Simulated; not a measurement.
# La4F4Se4, a composed functional: a self-consistent calculation at fixed positions

Program: an electronic-structure code (development build), plane waves with its own PAW datasets. The cell is a known structure type with other elements put in, at an estimated volume. It was generated, and needn't be a real material.

## Input

Lengths are in Å, energies in eV and positions fractional. Keys for the starting density, mixing and convergence are left out.

```yaml
crystal:
  lattice:
    - [4.23639, 0.0, 0.0]
    - [-2.118195, 3.668823, 0.0]
    - [0.0, 0.0, 17.431597]
  atoms:
    - { symbol: La, position: [0.3333, 0.6667, 0.25] }
    - { symbol: La, position: [0.6666, 0.3333, 0.75] }
    - { symbol: F, position: [0.3333, 0.6667, 0.75] }
    - { symbol: F, position: [0.6666, 0.3333, 0.25] }
    - { symbol: Se, position: [0.3333, 0.6667, 0.08523] }
    - { symbol: Se, position: [0.6666, 0.3333, 0.58523] }
    - { symbol: Se, position: [0.3333, 0.6667, 0.41477] }
    - { symbol: Se, position: [0.6667, 0.3334, 0.91477] }
    - { symbol: F, position: [0.0, 0.0, 0.25] }
    - { symbol: F, position: [0.0, 0.0, 0.75] }
    - { symbol: La, position: [0.0, 0.0, 0.0] }
    - { symbol: La, position: [0.0, 0.0, 0.5] }
kpoints:
  mp_grid: { grid: [5, 5, 1], shift: [0.0, 0.0, 0.0] }
magnetization:
  spin_polarized: false
scf:
  occupations: { method: methfessel_paxton, width: 0.0929 }
  lower_state_search: "off"
hamiltonian:
  pseudopotentials: { kind: paw }
  xc: { exchange: { slater: 0.79, rpw86: 0.21 }, correlation: pbe }
basis:
  ecutwfc: 420
```

## Result

- Free energy: -48992.4555 eV per cell, -4082.7046 eV per atom (its zero depends on the PAW datasets)
- Energy extrapolated to zero smearing: -48992.4555 eV per cell
- Valence electrons: 136
- k-points at the start of the run: 13
- Spin: not polarised

Electrons near each atom are the smooth valence density's integral over a sphere (radii in Å: La 1.40, F 0.96, Se 1.40). The spheres may overlap, only waves up to 11 Å⁻¹ are summed, and the values aren't ionic charges.

| Atom | Electrons |
|---|---|
| La 1 | 8.15 |
| La 2 | 8.15 |
| F 3 | 6.69 |
| F 4 | 6.69 |
| Se 5 | 15.20 |
| Se 6 | 15.20 |
| Se 7 | 15.20 |
| Se 8 | 15.20 |
| F 9 | 6.69 |
| F 10 | 6.69 |
| La 11 | 8.27 |
| La 12 | 8.27 |

Long-wave Fourier components of the smooth valence density, as the integral over the cell of the density times exp(-iG·r), in electrons:

| h k l | d, Å | Re | Im |
|---|---|---|---|
| 0 0 2 | 8.716 | 1.98 | 0.00 |
| 0 0 4 | 4.358 | 22.3 | 0.00 |
| 0 1 0 | 3.669 | -13.3 | 0.00 |
| 1 0 0 | 3.669 | -13.3 | -0.01 |
| 1 -1 0 | 3.669 | -13.3 | -0.01 |
| 0 1 1 | 3.590 | 20.1 | 0.00 |
| 0 1 -1 | 3.590 | -20.1 | 0.01 |
| 1 0 1 | 3.590 | -20.1 | 0.00 |
| 1 0 -1 | 3.590 | 20.1 | 0.01 |
| 1 -1 1 | 3.590 | 20.1 | 0.01 |
| 1 -1 -1 | 3.590 | -20.1 | -0.01 |
| 0 1 2 | 3.381 | -2.67 | 0.00 |
| 0 1 -2 | 3.381 | -2.66 | 0.01 |
| 1 0 2 | 3.381 | -2.66 | 0.01 |

This state isn't known to be the ground state.
